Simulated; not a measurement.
# YNb6Sn6, r2SCAN: a self-consistent calculation at fixed positions

Program: an electronic-structure code (development build), plane waves with its own PAW datasets. The cell matches entry 4328405 of the Crystallography Open Database, at 0.985 times its volume per atom.

## Input

Lengths are in Å, energies in eV and positions fractional. Keys for the starting density, mixing and convergence are left out.

```yaml
crystal:
  lattice:
    - [2.860222, 4.954048, 0.0]
    - [-2.860222, 4.954048, 0.0]
    - [0.0, 0.0, 9.451797]
  atoms:
    - { symbol: "Y", position: [0.0, 0.0, 0.5] }
    - { symbol: Nb, position: [0.5, 0.5, 0.25074] }
    - { symbol: Nb, position: [0.5, 0.0, 0.25074] }
    - { symbol: Nb, position: [0.0, 0.5, 0.25074] }
    - { symbol: Nb, position: [0.0, 0.5, 0.74926] }
    - { symbol: Nb, position: [0.5, 0.0, 0.74926] }
    - { symbol: Nb, position: [0.5, 0.5, 0.74926] }
    - { symbol: Sn, position: [0.0, 0.0, 0.17046] }
    - { symbol: Sn, position: [0.0, 0.0, 0.82954] }
    - { symbol: Sn, position: [0.6667, 0.6666, 0.0] }
    - { symbol: Sn, position: [0.3334, 0.3333, 0.0] }
    - { symbol: Sn, position: [0.6667, 0.6666, 0.5] }
    - { symbol: Sn, position: [0.3334, 0.3333, 0.5] }
kpoints:
  mp_grid: { grid: [4, 4, 2], shift: [0.0, 0.0, 0.5] }
magnetization:
  spin_polarized: false
scf:
  occupations: { method: fermi_dirac, width: 0.1193 }
  lower_state_search: "off"
hamiltonian:
  pseudopotentials: { kind: paw }
  xc: r2scan
basis:
  ecutwfc: 500
```

## Result

- Free energy: -67477.8957 eV per cell, -5190.6074 eV per atom (its zero depends on the PAW datasets)
- Energy extrapolated to zero smearing: -67477.7834 eV per cell
- Valence electrons: 173
- k-points at the start of the run: 7
- Spin: not polarised

Electrons near each atom are the smooth valence density's integral over a sphere (radii in Å: Y 1.40, Nb 1.40, Sn 1.40). The spheres may overlap, only waves up to 11 Å⁻¹ are summed, and the values aren't ionic charges.

| Atom | Electrons |
|---|---|
| Y 1 | 8.83 |
| Nb 2 | 11.44 |
| Nb 3 | 11.44 |
| Nb 4 | 11.44 |
| Nb 5 | 11.44 |
| Nb 6 | 11.44 |
| Nb 7 | 11.44 |
| Sn 8 | 12.42 |
| Sn 9 | 12.42 |
| Sn 10 | 12.46 |
| Sn 11 | 12.46 |
| Sn 12 | 12.56 |
| Sn 13 | 12.56 |

Long-wave Fourier components of the smooth valence density, as its integral over the cell times exp(-iG·r), in electrons:

| h k l | d, Å | Re | Im |
|---|---|---|---|
| 0 0 1 | 9.452 | 2.20 | 0.00 |
| 1 0 0 | 4.954 | -12.0 | 0.01 |
| 0 1 0 | 4.954 | -12.0 | -0.01 |
| 1 1 0 | 4.954 | -12.0 | 0.00 |
| 0 0 2 | 4.726 | -19.2 | 0.00 |
| 0 1 1 | 4.388 | 2.82 | 0.00 |
| 0 1 -1 | 4.388 | 2.82 | 0.00 |
| 1 0 1 | 4.388 | 2.82 | 0.00 |
| 1 0 -1 | 4.388 | 2.82 | 0.00 |
| 1 1 1 | 4.388 | 2.82 | 0.00 |
| 1 1 -1 | 4.388 | 2.82 | 0.00 |
| 1 0 2 | 3.420 | -6.43 | 0.01 |
| 1 0 -2 | 3.420 | -6.43 | 0.01 |
| 0 1 2 | 3.420 | -6.43 | -0.01 |

This state isn't known to be the ground state.
